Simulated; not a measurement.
# UCr2O6, r2SCAN: a self-consistent calculation at fixed positions

Program: an electronic-structure code (development build), plane waves with its own PAW datasets. The cell matches entry 1008002 of the Crystallography Open Database, at 1.043 times its volume per atom.

## Input

Lengths are in Å, energies in eV and positions fractional. Keys for the starting density, mixing and convergence are left out.

```yaml
crystal:
  lattice:
    - [5.06120642, 0.0, 0.0]
    - [-2.53060321, 4.38313662, 0.0]
    - [0.0, 0.0, 4.68795513]
  atoms:
    - { symbol: U, position: [0.0, 0.0, 0.0] }
    - { symbol: Cr, position: [0.3333, 0.6667, 0.5] }
    - { symbol: Cr, position: [0.6667, 0.3333, 0.5] }
    - { symbol: O, position: [0.341, 0.0, 0.2664] }
    - { symbol: O, position: [0.0, 0.341, 0.2664] }
    - { symbol: O, position: [0.659, 0.659, 0.2664] }
    - { symbol: O, position: [0.0, 0.659, 0.7336] }
    - { symbol: O, position: [0.659, 0.0, 0.7336] }
    - { symbol: O, position: [0.341, 0.341, 0.7336] }
kpoints:
  mp_grid: { grid: [4, 4, 4], shift: [0.0, 0.0, 0.0] }
magnetization:
  spin_polarized: false
scf:
  occupations: { method: gaussian, width: 0.0116 }
  lower_state_search: standard
hamiltonian:
  pseudopotentials: { kind: paw }
  xc: r2scan
basis:
  ecutwfc: 500
```

## Result

- Free energy: -24281.4962 eV per cell, -2697.9440 eV per atom (its zero depends on the PAW datasets)
- Energy extrapolated to zero smearing: -24281.4960 eV per cell
- Valence electrons: 78
- k-points at the start of the run: 24
- Spin: not polarised

Electrons near each atom are the smooth valence density's integral over a sphere (radii in Å: U 1.40, Cr 1.40, O 0.95). The spheres may overlap, only waves up to 11 Å⁻¹ are summed, and the values aren't ionic charges.

| Atom | Electrons |
|---|---|
| U 1 | 11.20 |
| Cr 2 | 13.96 |
| Cr 3 | 13.96 |
| O 4 | 5.75 |
| O 5 | 5.75 |
| O 6 | 5.75 |
| O 7 | 5.75 |
| O 8 | 5.75 |
| O 9 | 5.75 |

Long-wave Fourier components of the smooth valence density, as the integral over the cell of the density times exp(-iG·r), in electrons:

| h k l | d, Å | Re | Im |
|---|---|---|---|
| 0 0 1 | 4.688 | -17.1 | 0.00 |
| 1 0 0 | 4.383 | -3.50 | 0.00 |
| 0 1 0 | 4.383 | -3.50 | 0.00 |
| 1 -1 0 | 4.383 | -3.51 | 0.00 |
| 1 0 1 | 3.202 | 15.5 | 0.00 |
| 1 0 -1 | 3.202 | 15.5 | 0.00 |
| 0 1 1 | 3.202 | 15.5 | 0.00 |
| 0 1 -1 | 3.202 | 15.5 | 0.00 |
| 1 -1 1 | 3.202 | 15.5 | 0.00 |
| 1 -1 -1 | 3.202 | 15.5 | 0.00 |
| 1 1 0 | 2.531 | 8.44 | 0.00 |
| 2 -1 0 | 2.531 | 8.44 | 0.00 |
| 1 -2 0 | 2.531 | 8.44 | 0.00 |
| 0 0 2 | 2.344 | -2.98 | 0.00 |

This state isn't known to be the ground state. Spin polarisation was switched off, and a magnetic state may lie much lower.
